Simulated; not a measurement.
# Yb4Au4Cd4, PBE: a self-consistent calculation at fixed positions

Program: an electronic-structure code (development build), plane waves with its own PAW datasets. The cell is a crystal's, with a point defect. It was generated, and needn't be a real material.

## Input

Lengths are in Å, energies in eV and positions fractional. Keys for the starting density, mixing and convergence are left out.

```yaml
crystal:
  lattice:
    - [7.554511, 0.066393, -0.074233]
    - [0.039288, 4.50045, -0.010954]
    - [-0.088859, -0.02216, 8.99232]
  atoms:
    - { symbol: Yb, position: [0.041958, 0.257052, 0.683161] }
    - { symbol: Au, position: [0.464039, 0.717249, 0.196849] }
    - { symbol: Yb, position: [0.54083, 0.260059, 0.801516] }
    - { symbol: Yb, position: [0.948187, 0.751804, 0.30748] }
    - { symbol: Cd, position: [0.144664, 0.222705, 0.061183] }
    - { symbol: Cd, position: [0.358968, 0.699586, 0.550311] }
    - { symbol: Cd, position: [0.654777, 0.248513, 0.413937] }
    - { symbol: Cd, position: [0.85573, 0.783259, 0.939722] }
    - { symbol: Au, position: [0.268279, 0.290161, 0.372567] }
    - { symbol: Au, position: [0.250916, 0.766275, 0.872187] }
    - { symbol: Yb, position: [0.75401, 0.252373, 0.139377] }
    - { symbol: Au, position: [0.740241, 0.748182, 0.633285] }
kpoints:
  mp_grid: { grid: [3, 4, 2], shift: [0.0, 0.0, 0.5] }
magnetization:
  spin_polarized: false
scf:
  occupations: { method: fermi_dirac }
  lower_state_search: "off"
hamiltonian:
  pseudopotentials: { kind: paw }
  xc: pbe
basis:
  ecutwfc: 420
```

## Result

- Free energy: -140798.5962 eV per cell, -11733.2163 eV per atom (its zero depends on the PAW datasets)
- Energy extrapolated to zero smearing: -140798.3766 eV per cell
- Valence electrons: 252
- k-points at the start of the run: 12
- Spin: not polarised

Electrons near each atom are the smooth valence density's integral over a sphere (radii in Å: Yb 1.40, Au 1.40, Cd 1.40). The spheres may overlap, only waves up to 11 Å⁻¹ are summed, and the values aren't ionic charges.

| Atom | Electrons |
|---|---|
| Yb 1 | 21.92 |
| Au 2 | 17.68 |
| Yb 3 | 21.96 |
| Yb 4 | 22.00 |
| Cd 5 | 18.72 |
| Cd 6 | 18.79 |
| Cd 7 | 18.82 |
| Cd 8 | 18.81 |
| Au 9 | 17.83 |
| Au 10 | 17.79 |
| Yb 11 | 22.23 |
| Au 12 | 17.82 |

Long-wave Fourier components of the smooth valence density, as the integral over the cell of the density times exp(-iG·r), in electrons:

| h k l | d, Å | Re | Im |
|---|---|---|---|
| 0 0 1 | 8.991 | -0.72 | -4.04 |
| 1 0 0 | 7.553 | 2.00 | 8.78 |
| 1 0 -1 | 5.840 | 6.27 | 5.82 |
| 1 0 1 | 5.728 | 22.8 | 0.79 |
| 0 1 0 | 4.500 | -6.46 | -9.78 |
| 0 0 2 | 4.495 | -16.9 | 1.35 |
| 0 1 -1 | 4.032 | 16.3 | -6.20 |
| 0 1 1 | 4.017 | 8.72 | -0.15 |
| 1 0 -2 | 3.897 | -10.9 | -2.71 |
| 1 1 0 | 3.896 | 12.6 | 10.2 |
| 1 -1 0 | 3.836 | 8.05 | 2.97 |
| 1 0 2 | 3.830 | 14.4 | -17.3 |
| 2 0 0 | 3.776 | -16.7 | 2.28 |
| 1 1 -1 | 3.593 | -1.94 | 2.99 |

This state isn't known to be the ground state.
